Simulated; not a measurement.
# Hg2, PBE: a self-consistent calculation at fixed positions

Program: an electronic-structure code (development build), plane waves with its own PAW datasets. The cell is a known structure type with other elements put in, then strained and with its atoms displaced. It was generated, and needn't be a real material.

## Input

Lengths are in Å, energies in eV and positions fractional. Keys for the starting density, mixing and convergence are left out.

```yaml
crystal:
  lattice:
    - [3.721086, 0.006453, -0.002613]
    - [0.006453, 3.708988, 0.01266]
    - [-0.002613, 0.01266, 3.736533]
  atoms:
    - { symbol: Hg, position: [0.017376, 0.007936, 0.925931] }
    - { symbol: Hg, position: [0.503731, 0.470523, 0.561197] }
kpoints:
  mp_grid: { grid: [5, 5, 5], shift: [0.5, 0.5, 0.5] }
magnetization:
  spin_polarized: false
scf:
  occupations: { method: fermi_dirac }
  lower_state_search: "off"
hamiltonian:
  pseudopotentials: { kind: paw }
  xc: pbe
basis:
  ecutwfc: 420
```

## Result

- Free energy: -27626.7075 eV per cell, -13813.3537 eV per atom (its zero depends on the PAW datasets)
- Energy extrapolated to zero smearing: -27626.7042 eV per cell
- Valence electrons: 40
- k-points at the start of the run: 63
- Spin: not polarised

Electrons near each atom are the smooth valence density's integral over a sphere (radii in Å: Hg 1.40). The spheres may overlap, only waves up to 11 Å⁻¹ are summed, and the values aren't ionic charges.

| Atom | Electrons |
|---|---|
| Hg 1 | 18.55 |
| Hg 2 | 18.55 |

Long-wave Fourier components of the smooth valence density, as its integral over the cell times exp(-iG·r), in electrons:

| h k l | d, Å | Re | Im |
|---|---|---|---|
| 0 0 1 | 3.736 | -0.49 | 12.0 |
| 1 0 0 | 3.721 | -0.08 | -1.24 |
| 0 1 0 | 3.709 | 0.23 | -3.40 |
| 0 1 1 | 2.641 | 21.1 | 2.29 |
| 1 0 -1 | 2.639 | 19.7 | -2.11 |
| 1 0 1 | 2.635 | 20.6 | -0.53 |
| 1 1 0 | 2.631 | 21.9 | 0.03 |
| 0 1 -1 | 2.623 | 18.9 | 0.52 |
| 1 -1 0 | 2.622 | 21.8 | -2.94 |
| 1 1 1 | 2.155 | -0.19 | 4.55 |
| 1 -1 -1 | 2.152 | -1.04 | -5.88 |
| 1 1 -1 | 2.148 | -0.37 | -9.57 |
| 1 -1 1 | 2.141 | 0.77 | 8.23 |
| 0 0 2 | 1.868 | 9.10 | 0.74 |

This state isn't known to be the ground state.
